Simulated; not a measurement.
# SeHLu, PBE: a self-consistent calculation at fixed positions

Program: an electronic-structure code (development build), plane waves with its own PAW datasets. The system is an isolated atom, molecule or cluster in a periodic box.

## Input

Lengths are in Å, energies in eV and positions fractional. Keys for the starting density, mixing and convergence are left out.

```yaml
crystal:
  lattice:
    - [8.633227, 0.0, 0.0]
    - [0.0, 9.459883, 0.0]
    - [0.0, 0.0, 10.545132]
  atoms:
    - { symbol: Se, position: [0.448723943, 0.461476732, 0.584029098] }
    - { symbol: H, position: [0.551276057, 0.409512045, 0.632632759] }
    - { symbol: Lu, position: [0.528594365, 0.590487955, 0.367367241] }
kpoints:
  mp_grid: { grid: [1, 1, 1], shift: [0.0, 0.0, 0.0] }
magnetization:
  spin_polarized: false
scf:
  occupations: { method: fermi_dirac, width: 0.0159 }
  lower_state_search: "off"
hamiltonian:
  pseudopotentials: { kind: paw }
  xc: pbe
basis:
  ecutwfc: 420
```

## Result

- Free energy: -20213.3224 eV per cell, -6737.7741 eV per atom (its zero depends on the PAW datasets)
- Energy extrapolated to zero smearing: -20213.3224 eV per cell
- Valence electrons: 42
- k-points at the start of the run: 1
- Spin: not polarised

Electrons near each atom are the smooth valence density's integral over a sphere (radii in Å: Se 1.40, H 0.66, Lu 1.40). The spheres may overlap, only waves up to 11 Å⁻¹ are summed, and the values aren't ionic charges.

| Atom | Electrons |
|---|---|
| Se 1 | 15.53 |
| H 2 | 1.16 |
| Lu 3 | 22.62 |

Long-wave Fourier components of the smooth valence density, as its integral over the cell times exp(-iG·r), in electrons:

| h k l | d, Å | Re | Im |
|---|---|---|---|
| 0 0 1 | 10.545 | -30.1 | -9.03 |
| 0 1 0 | 9.460 | -35.6 | 8.46 |
| 1 0 0 | 8.633 | -38.3 | -0.47 |
| 0 1 1 | 7.042 | 36.9 | 1.49 |
| 0 1 -1 | 7.042 | 14.8 | -11.1 |
| 1 0 1 | 6.680 | 32.7 | 9.81 |
| 1 0 -1 | 6.680 | 22.4 | -7.48 |
| 1 1 0 | 6.377 | 29.5 | -7.06 |
| 1 -1 0 | 6.377 | 35.8 | 8.96 |
| 1 1 1 | 5.457 | -36.2 | -1.89 |
| 1 1 -1 | 5.457 | -6.74 | 8.25 |
| 1 -1 1 | 5.457 | -20.2 | -13.2 |
| 1 -1 -1 | 5.457 | -31.8 | 1.18 |
| 0 0 2 | 5.273 | 4.85 | 8.23 |

This state isn't known to be the ground state.
